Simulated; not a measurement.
# Rh4O2, PBEsol: a self-consistent calculation at fixed positions

Program: an electronic-structure code (development build), plane waves with its own PAW datasets. The cell is a known structure type with other elements put in, at an estimated volume. It was generated, and needn't be a real material.

## Input

Lengths are in Å, energies in eV and positions fractional. Keys for the starting density, mixing and convergence are left out.

```yaml
crystal:
  lattice:
    - [0.0, 3.199959, 3.199959]
    - [3.199959, 0.0, 3.199959]
    - [3.199959, 3.199959, 0.0]
  atoms:
    - { symbol: Rh, position: [0.625, 0.625, 0.625] }
    - { symbol: Rh, position: [0.125, 0.625, 0.625] }
    - { symbol: Rh, position: [0.625, 0.625, 0.125] }
    - { symbol: Rh, position: [0.625, 0.125, 0.625] }
    - { symbol: O, position: [0.0, 0.0, 0.0] }
    - { symbol: O, position: [0.25, 0.25, 0.25] }
kpoints:
  mp_grid: { grid: [5, 5, 5], shift: [0.0, 0.0, 0.0] }
magnetization:
  spin_polarized: false
scf:
  occupations: { method: fermi_dirac }
  lower_state_search: "off"
hamiltonian:
  pseudopotentials: { kind: paw }
  xc: pbesol
basis:
  ecutwfc: 420
```

## Result

- Free energy: -26458.9894 eV per cell, -4409.8316 eV per atom (its zero depends on the PAW datasets)
- Energy extrapolated to zero smearing: -26458.8423 eV per cell
- Valence electrons: 80
- k-points at the start of the run: 10
- Spin: not polarised

Electrons near each atom are the smooth valence density's integral over a sphere (radii in Å: Rh 1.40, O 0.95). The spheres may overlap, only waves up to 11 Å⁻¹ are summed, and the values aren't ionic charges.

| Atom | Electrons |
|---|---|
| Rh 1 | 17.43 |
| Rh 2 | 17.43 |
| Rh 3 | 17.43 |
| Rh 4 | 17.43 |
| O 5 | 5.36 |
| O 6 | 5.36 |

Long-wave Fourier components of the smooth valence density, as its integral over the cell times exp(-iG·r), in electrons:

| h k l | d, Å | Re | Im |
|---|---|---|---|
| 0 0 1 | 3.695 | -12.5 | 12.5 |
| 0 1 0 | 3.695 | -12.5 | 12.5 |
| 1 0 0 | 3.695 | -12.5 | 12.5 |
| 1 1 1 | 3.695 | -12.5 | -12.5 |
| 0 1 -1 | 2.263 | 6.88 | 0.00 |
| 1 0 -1 | 2.263 | 6.88 | 0.00 |
| 1 1 2 | 2.263 | 6.88 | 0.00 |
| 1 2 1 | 2.263 | 6.88 | 0.00 |
| 1 -1 0 | 2.263 | 6.88 | 0.00 |
| 2 1 1 | 2.263 | 6.88 | 0.00 |
| 0 1 2 | 1.930 | 11.7 | 11.7 |
| 0 2 1 | 1.930 | 11.7 | 11.7 |
| 1 0 2 | 1.930 | 11.7 | 11.7 |
| 1 2 2 | 1.930 | 11.7 | -11.7 |

This state isn't known to be the ground state.
